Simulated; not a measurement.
# GeTe, PBE: a self-consistent calculation at fixed positions

Program: an electronic-structure code (development build), plane waves with its own PAW datasets. The cell is a slab in vacuum. It was generated, and needn't be a real material.

## Input

Lengths are in Å, energies in eV and positions fractional. Keys for the starting density, mixing and convergence are left out.

```yaml
crystal:
  lattice:
    - [4.354338, 0.0, 0.0]
    - [2.305547, -3.602427, 0.0]
    - [0.0, 0.0, 14.3196]
  atoms:
    - { symbol: Ge, position: [0.03533, 0.151671, 0.046108] }
    - { symbol: Te, position: [0.738579, 0.891019, 0.166248] }
kpoints:
  mp_grid: { grid: [5, 5, 1], shift: [0.0, 0.5, 0.0] }
magnetization:
  spin_polarized: false
scf:
  occupations: { method: fermi_dirac }
  lower_state_search: "off"
hamiltonian:
  pseudopotentials: { kind: paw }
  xc: pbe
basis:
  ecutwfc: 420
```

## Result

- Free energy: -11274.4112 eV per cell, -5637.2056 eV per atom (its zero depends on the PAW datasets)
- Energy extrapolated to zero smearing: -11274.4105 eV per cell
- Valence electrons: 30
- k-points at the start of the run: 13
- Spin: not polarised

Electrons near each atom are the smooth valence density's integral over a sphere (radii in Å: Ge 1.40, Te 1.40). The spheres may overlap, only waves up to 11 Å⁻¹ are summed, and the values aren't ionic charges.

| Atom | Electrons |
|---|---|
| Ge 1 | 12.45 |
| Te 2 | 13.99 |

Long-wave Fourier components of the smooth valence density, as its integral over the cell times exp(-iG·r), in electrons:

| h k l | d, Å | Re | Im |
|---|---|---|---|
| 0 0 1 | 14.320 | 20.9 | -17.4 |
| 0 0 2 | 7.160 | 3.63 | -19.5 |
| 0 0 3 | 4.773 | -5.08 | -9.08 |
| 1 1 0 | 3.785 | -3.60 | -1.81 |
| 1 0 0 | 3.667 | 9.58 | 8.56 |
| 1 1 1 | 3.659 | 4.16 | -0.05 |
| 1 1 -1 | 3.659 | -4.02 | -10.7 |
| 0 1 0 | 3.602 | 14.5 | -1.77 |
| 0 0 4 | 3.580 | -1.35 | -0.39 |
| 1 0 1 | 3.553 | 18.0 | 0.91 |
| 1 0 -1 | 3.553 | 0.84 | 5.41 |
| 0 1 1 | 3.494 | 13.2 | -13.5 |
| 0 1 -1 | 3.494 | 6.52 | 4.02 |
| 1 1 2 | 3.346 | 8.09 | -7.55 |

This state isn't known to be the ground state.
